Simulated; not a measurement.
# Eu4Mg8, PBE: a self-consistent calculation at fixed positions

Program: an electronic-structure code (development build), plane waves with its own PAW datasets. The cell matches entry 1524750 of the Crystallography Open Database, at 1.000 times its volume per atom.

## Input

Lengths are in Å, energies in eV and positions fractional. Keys for the starting density, mixing and convergence are left out.

```yaml
crystal:
  lattice:
    - [3.199478, 5.541657, 0.0]
    - [-3.199478, 5.541657, 0.0]
    - [0.0, 0.0, 10.348313]
  atoms:
    - { symbol: Eu, position: [0.3333, 0.3334, 0.063] }
    - { symbol: Eu, position: [0.6666, 0.6667, 0.563] }
    - { symbol: Eu, position: [0.3333, 0.3334, 0.437] }
    - { symbol: Eu, position: [0.6667, 0.6667, 0.937] }
    - { symbol: Mg, position: [0.0, 0.0, 0.0] }
    - { symbol: Mg, position: [0.0, 0.0, 0.5] }
    - { symbol: Mg, position: [0.833, 0.833, 0.25] }
    - { symbol: Mg, position: [0.167, 0.666, 0.75] }
    - { symbol: Mg, position: [0.334, 0.833, 0.25] }
    - { symbol: Mg, position: [0.167, 0.167, 0.75] }
    - { symbol: Mg, position: [0.833, 0.334, 0.25] }
    - { symbol: Mg, position: [0.666, 0.167, 0.75] }
kpoints:
  mp_grid: { grid: [3, 3, 2], shift: [0.0, 0.0, 0.5] }
magnetization:
  spin_polarized: false
scf:
  occupations: { method: fermi_dirac }
  lower_state_search: "off"
hamiltonian:
  pseudopotentials: { kind: paw }
  xc: pbe
basis:
  ecutwfc: 420
```

## Result

- Free energy: -50430.7698 eV per cell, -4202.5641 eV per atom (its zero depends on the PAW datasets)
- Energy extrapolated to zero smearing: -50428.8849 eV per cell
- Valence electrons: 148
- k-points at the start of the run: 6
- Spin: not polarised

Electrons near each atom are the smooth valence density's integral over a sphere (radii in Å: Eu 1.40, Mg 1.40). The spheres may overlap, only waves up to 11 Å⁻¹ are summed, and the values aren't ionic charges.

| Atom | Electrons |
|---|---|
| Eu 1 | 14.67 |
| Eu 2 | 14.67 |
| Eu 3 | 14.67 |
| Eu 4 | 14.67 |
| Mg 5 | 8.84 |
| Mg 6 | 8.84 |
| Mg 7 | 8.85 |
| Mg 8 | 8.85 |
| Mg 9 | 8.85 |
| Mg 10 | 8.85 |
| Mg 11 | 8.85 |
| Mg 12 | 8.85 |

Long-wave Fourier components of the smooth valence density, as its integral over the cell times exp(-iG·r), in electrons:

| h k l | d, Å | Re | Im |
|---|---|---|---|
| 0 1 0 | 5.542 | -1.54 | 0.01 |
| 1 0 0 | 5.542 | -1.53 | 0.00 |
| 1 1 0 | 5.542 | -1.53 | 0.00 |
| 0 0 2 | 5.174 | 3.46 | 0.00 |
| 0 1 1 | 4.885 | -2.82 | 0.01 |
| 0 1 -1 | 4.885 | 2.82 | -0.01 |
| 1 0 1 | 4.885 | -2.81 | 0.00 |
| 1 0 -1 | 4.885 | 2.83 | 0.01 |
| 1 1 1 | 4.885 | 2.81 | 0.00 |
| 1 1 -1 | 4.885 | -2.83 | 0.01 |
| 0 1 2 | 3.782 | -8.11 | 0.01 |
| 0 1 -2 | 3.782 | -8.11 | 0.01 |
| 1 0 2 | 3.782 | -8.11 | 0.00 |
| 1 0 -2 | 3.782 | -8.11 | -0.01 |

This state isn't known to be the ground state.
